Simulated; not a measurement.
# Ni2Br4, RPBE: a self-consistent calculation at fixed positions

Program: an electronic-structure code (development build), plane waves with its own PAW datasets. The cell is strained, with displaced atoms. It was generated, and needn't be a real material.

## Input

Lengths are in Å, energies in eV and positions fractional. Keys for the starting density, mixing and convergence are left out.

```yaml
crystal:
  lattice:
    - [5.366556, 3.104434, -0.010483]
    - [-1.782318, 3.093117, -0.006221]
    - [-0.006773, -2.077802, 5.876162]
  atoms:
    - { symbol: Ni, position: [0.007047, 0.040406, 0.969445] }
    - { symbol: Ni, position: [0.530799, 0.519876, 0.99769] }
    - { symbol: Br, position: [0.103337, 0.369819, 0.738068] }
    - { symbol: Br, position: [0.665364, 0.83719, 0.731608] }
    - { symbol: Br, position: [0.390458, 0.107145, 0.187883] }
    - { symbol: Br, position: [0.88003, 0.654668, 0.23996] }
kpoints:
  mp_grid: { grid: [3, 5, 3], shift: [0.5, 0.5, 0.0] }
magnetization:
  spin_polarized: false
scf:
  occupations: { method: fermi_dirac }
  lower_state_search: "off"
hamiltonian:
  pseudopotentials: { kind: paw }
  xc: rpbe
basis:
  ecutwfc: 420
```

## Result

- Free energy: -22847.7822 eV per cell, -3807.9637 eV per atom (its zero depends on the PAW datasets)
- Energy extrapolated to zero smearing: -22847.6213 eV per cell
- Valence electrons: 64
- k-points at the start of the run: 23
- Spin: not polarised

Electrons near each atom are the smooth valence density's integral over a sphere (radii in Å: Ni 1.38, Br 1.40). The spheres may overlap, only waves up to 11 Å⁻¹ are summed, and the values aren't ionic charges.

| Atom | Electrons |
|---|---|
| Ni 1 | 17.64 |
| Ni 2 | 17.55 |
| Br 3 | 6.16 |
| Br 4 | 6.12 |
| Br 5 | 6.19 |
| Br 6 | 6.12 |

Long-wave Fourier components of the smooth valence density, as the integral over the cell of the density times exp(-iG·r), in electrons:

| h k l | d, Å | Re | Im |
|---|---|---|---|
| 1 0 0 | 6.102 | 1.69 | 4.20 |
| 0 0 1 | 5.871 | 34.1 | 3.78 |
| 1 0 -1 | 4.662 | -0.57 | -2.98 |
| 1 0 1 | 3.901 | -1.56 | 4.97 |
| 0 1 -1 | 3.419 | -0.86 | -3.83 |
| 0 1 0 | 3.412 | -0.17 | -0.70 |
| 1 1 -1 | 3.052 | 23.2 | -10.6 |
| 2 0 0 | 3.051 | 26.4 | -5.94 |
| 1 -1 0 | 3.044 | 27.9 | 1.65 |
| 0 0 2 | 2.936 | 15.9 | 2.16 |
| 2 0 -1 | 2.927 | 15.4 | -6.07 |
| 1 -1 1 | 2.918 | 15.3 | 3.96 |
| 1 1 0 | 2.916 | 14.8 | -8.04 |
| 1 0 -2 | 2.849 | -1.48 | -5.00 |

This state isn't known to be the ground state. Spin polarisation was switched off, and a magnetic state may lie much lower.
